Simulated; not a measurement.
# AuCl4Tl2, PBE: a self-consistent calculation at fixed positions

Program: an electronic-structure code (development build), plane waves with its own PAW datasets. The cell is a known structure type with other elements put in, then strained and with its atoms displaced. It was generated, and needn't be a real material.

## Input

Lengths are in Å, energies in eV and positions fractional. Keys for the starting density, mixing and convergence are left out.

```yaml
crystal:
  lattice:
    - [7.282076, 0.018624, 0.079046]
    - [0.018624, 7.187226, 0.147491]
    - [0.047253, 0.088169, 4.182132]
  atoms:
    - { symbol: Au, position: [0.978895, 0.991749, 0.969745] }
    - { symbol: Cl, position: [0.235365, 0.181095, 0.989919] }
    - { symbol: Cl, position: [0.774112, 0.255286, 0.99194] }
    - { symbol: Cl, position: [0.760511, 0.760657, 0.002178] }
    - { symbol: Cl, position: [0.222497, 0.75821, 0.012357] }
    - { symbol: Tl, position: [0.001018, 0.48911, 0.516584] }
    - { symbol: Tl, position: [0.522957, 0.999424, 0.500671] }
kpoints:
  mp_grid: { grid: [3, 3, 4], shift: [0.0, 0.0, 0.0] }
magnetization:
  spin_polarized: false
scf:
  occupations: { method: fermi_dirac, width: 0.0675 }
  lower_state_search: "off"
hamiltonian:
  pseudopotentials: { kind: paw }
  xc: pbe
basis:
  ecutwfc: 420
```

## Result

- Free energy: -40360.1643 eV per cell, -5765.7378 eV per atom (its zero depends on the PAW datasets)
- Energy extrapolated to zero smearing: -40360.1395 eV per cell
- Valence electrons: 73
- k-points at the start of the run: 19
- Spin: not polarised

Electrons near each atom are the smooth valence density's integral over a sphere (radii in Å: Au 1.40, Cl 1.28, Tl 1.40). The spheres may overlap, only waves up to 11 Å⁻¹ are summed, and the values aren't ionic charges.

| Atom | Electrons |
|---|---|
| Au 1 | 17.94 |
| Cl 2 | 6.25 |
| Cl 3 | 6.21 |
| Cl 4 | 6.25 |
| Cl 5 | 6.19 |
| Tl 6 | 11.12 |
| Tl 7 | 11.11 |

Long-wave Fourier components of the smooth valence density, as its integral over the cell times exp(-iG·r), in electrons:

| h k l | d, Å | Re | Im |
|---|---|---|---|
| 1 0 0 | 7.281 | 20.2 | 3.83 |
| 0 1 0 | 7.183 | 20.4 | 0.73 |
| 1 1 0 | 5.125 | -3.86 | 1.29 |
| 1 -1 0 | 5.102 | -4.48 | 1.09 |
| 0 0 1 | 4.179 | 15.9 | 3.83 |
| 0 1 1 | 3.679 | 16.2 | 3.42 |
| 1 0 1 | 3.659 | 14.6 | 3.96 |
| 2 0 0 | 3.640 | 12.0 | 0.66 |
| 0 2 0 | 3.591 | 13.7 | 0.56 |
| 1 0 -1 | 3.590 | 15.5 | -2.65 |
| 0 1 -1 | 3.548 | 14.2 | -0.20 |
| 1 1 1 | 3.312 | 27.5 | 1.23 |
| 1 -1 -1 | 3.255 | 27.2 | -4.17 |
| 2 1 0 | 3.253 | 10.9 | 0.68 |

This state isn't known to be the ground state.
